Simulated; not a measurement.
# AuTmGe, a composed functional: a self-consistent calculation at fixed positions

Program: an electronic-structure code (development build), plane waves with its own PAW datasets. The cell is a known structure type with other elements put in, at an estimated volume. It was generated, and needn't be a real material.

## Input

Lengths are in Å, energies in eV and positions fractional. Keys for the starting density, mixing and convergence are left out.

```yaml
crystal:
  lattice:
    - [0.0, 3.156318, 3.156318]
    - [3.156318, 0.0, 3.156318]
    - [3.156318, 3.156318, 0.0]
  atoms:
    - { symbol: Au, position: [0.25, 0.25, 0.25] }
    - { symbol: Tm, position: [0.5, 0.5, 0.5] }
    - { symbol: Ge, position: [0.0, 0.0, 0.0] }
kpoints:
  mp_grid: { grid: [5, 5, 5], shift: [0.0, 0.0, 0.0] }
magnetization:
  spin_polarized: false
scf:
  occupations: { method: fermi_dirac, width: 0.0501 }
  lower_state_search: "off"
hamiltonian:
  pseudopotentials: { kind: paw }
  xc: { exchange: { rpw86: 0.49, slater: 0.51 }, correlation: pbe }
basis:
  ecutwfc: 420
```

## Result

- Free energy: -30036.2562 eV per cell, -10012.0854 eV per atom (its zero depends on the PAW datasets)
- Energy extrapolated to zero smearing: -30036.1768 eV per cell
- Valence electrons: 56
- k-points at the start of the run: 10
- Spin: not polarised

Electrons near each atom are the smooth valence density's integral over a sphere (radii in Å: Au 1.40, Tm 1.40, Ge 1.40). The spheres may overlap, only waves up to 11 Å⁻¹ are summed, and the values aren't ionic charges.

| Atom | Electrons |
|---|---|
| Au 1 | 18.13 |
| Tm 2 | 21.16 |
| Ge 3 | 13.03 |

Long-wave Fourier components of the smooth valence density, as the integral over the cell of the density times exp(-iG·r), in electrons:

| h k l | d, Å | Re | Im |
|---|---|---|---|
| 0 0 1 | 3.645 | -6.72 | -13.6 |
| 0 1 0 | 3.645 | -6.72 | -13.6 |
| 1 0 0 | 3.645 | -6.72 | -13.6 |
| 1 1 1 | 3.645 | -6.72 | 13.6 |
| 0 1 1 | 3.156 | 14.0 | 0.00 |
| 1 0 1 | 3.156 | 14.0 | 0.00 |
| 1 1 0 | 3.156 | 14.0 | 0.00 |
| 0 1 -1 | 2.232 | 29.0 | 0.00 |
| 1 0 -1 | 2.232 | 29.0 | 0.00 |
| 1 1 2 | 2.232 | 29.0 | 0.00 |
| 1 -1 0 | 2.232 | 29.0 | 0.00 |
| 1 2 1 | 2.232 | 29.0 | 0.00 |
| 2 1 1 | 2.232 | 29.0 | 0.00 |
| 0 1 2 | 1.903 | -4.05 | 6.33 |

This state isn't known to be the ground state. Spin polarisation was switched off, and a magnetic state may lie much lower.
